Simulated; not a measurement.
# Te4Au4I4, LDA: a self-consistent calculation at fixed positions

Program: an electronic-structure code (development build), plane waves with its own PAW datasets. The cell is strained, with displaced atoms. It was generated, and needn't be a real material.

## Input

Lengths are in Å, energies in eV and positions fractional. Keys for the starting density, mixing and convergence are left out.

```yaml
crystal:
  lattice:
    - [7.348657, 0.071485, -0.111453]
    - [0.074527, 7.646045, -0.106654]
    - [-2.147791, -0.117289, 7.131805]
  atoms:
    - { symbol: Te, position: [0.683641, 0.104792, 0.991313] }
    - { symbol: Te, position: [0.375557, 0.645812, 0.568635] }
    - { symbol: Te, position: [0.31773, 0.872195, 0.009078] }
    - { symbol: Te, position: [0.637192, 0.410342, 0.486542] }
    - { symbol: Au, position: [0.445763, 0.15771, 0.226549] }
    - { symbol: Au, position: [0.497489, 0.643503, 0.292084] }
    - { symbol: Au, position: [0.554629, 0.848958, 0.732826] }
    - { symbol: Au, position: [0.421205, 0.33976, 0.725112] }
    - { symbol: I, position: [0.148869, 0.11082, 0.357523] }
    - { symbol: I, position: [0.833486, 0.580722, 0.116619] }
    - { symbol: I, position: [0.813968, 0.888533, 0.602555] }
    - { symbol: I, position: [0.166748, 0.394289, 0.864669] }
kpoints:
  mp_grid: { grid: [3, 3, 3], shift: [0.5, 0.5, 0.0] }
magnetization:
  spin_polarized: false
scf:
  occupations: { method: fermi_dirac }
  lower_state_search: "off"
hamiltonian:
  pseudopotentials: { kind: paw }
  xc: lda
basis:
  ecutwfc: 420
```

## Result

- Free energy: -108188.1181 eV per cell, -9015.6765 eV per atom (its zero depends on the PAW datasets)
- Energy extrapolated to zero smearing: -108188.0997 eV per cell
- Valence electrons: 208
- k-points at the start of the run: 14
- Spin: not polarised

Electrons near each atom are the smooth valence density's integral over a sphere (radii in Å: Te 1.40, Au 1.40, I 1.40). The spheres may overlap, only waves up to 11 Å⁻¹ are summed, and the values aren't ionic charges.

| Atom | Electrons |
|---|---|
| Te 1 | 13.98 |
| Te 2 | 14.71 |
| Te 3 | 13.96 |
| Te 4 | 14.27 |
| Au 5 | 17.82 |
| Au 6 | 18.07 |
| Au 7 | 18.41 |
| Au 8 | 17.97 |
| I 9 | 15.05 |
| I 10 | 15.01 |
| I 11 | 15.18 |
| I 12 | 15.17 |

Long-wave Fourier components of the smooth valence density, as the integral over the cell of the density times exp(-iG·r), in electrons:

| h k l | d, Å | Re | Im |
|---|---|---|---|
| 0 1 0 | 7.643 | -2.06 | 1.82 |
| 0 0 1 | 7.096 | -5.46 | 3.60 |
| 1 0 0 | 7.004 | -65.3 | -5.78 |
| 1 0 -1 | 5.969 | 12.0 | 0.57 |
| 0 1 -1 | 5.272 | 15.9 | -5.18 |
| 1 1 0 | 5.191 | -11.6 | -3.40 |
| 1 -1 0 | 5.137 | 19.8 | 9.21 |
| 0 1 1 | 5.131 | 3.89 | -10.4 |
| 1 1 -1 | 4.779 | 4.50 | 13.1 |
| 1 -1 -1 | 4.633 | -2.06 | -8.61 |
| 1 0 1 | 4.368 | 11.9 | -7.42 |
| 0 2 0 | 3.821 | -1.37 | 0.53 |
| 1 -1 1 | 3.809 | -77.2 | -5.05 |
| 1 1 1 | 3.776 | -60.4 | -2.76 |

This state isn't known to be the ground state.
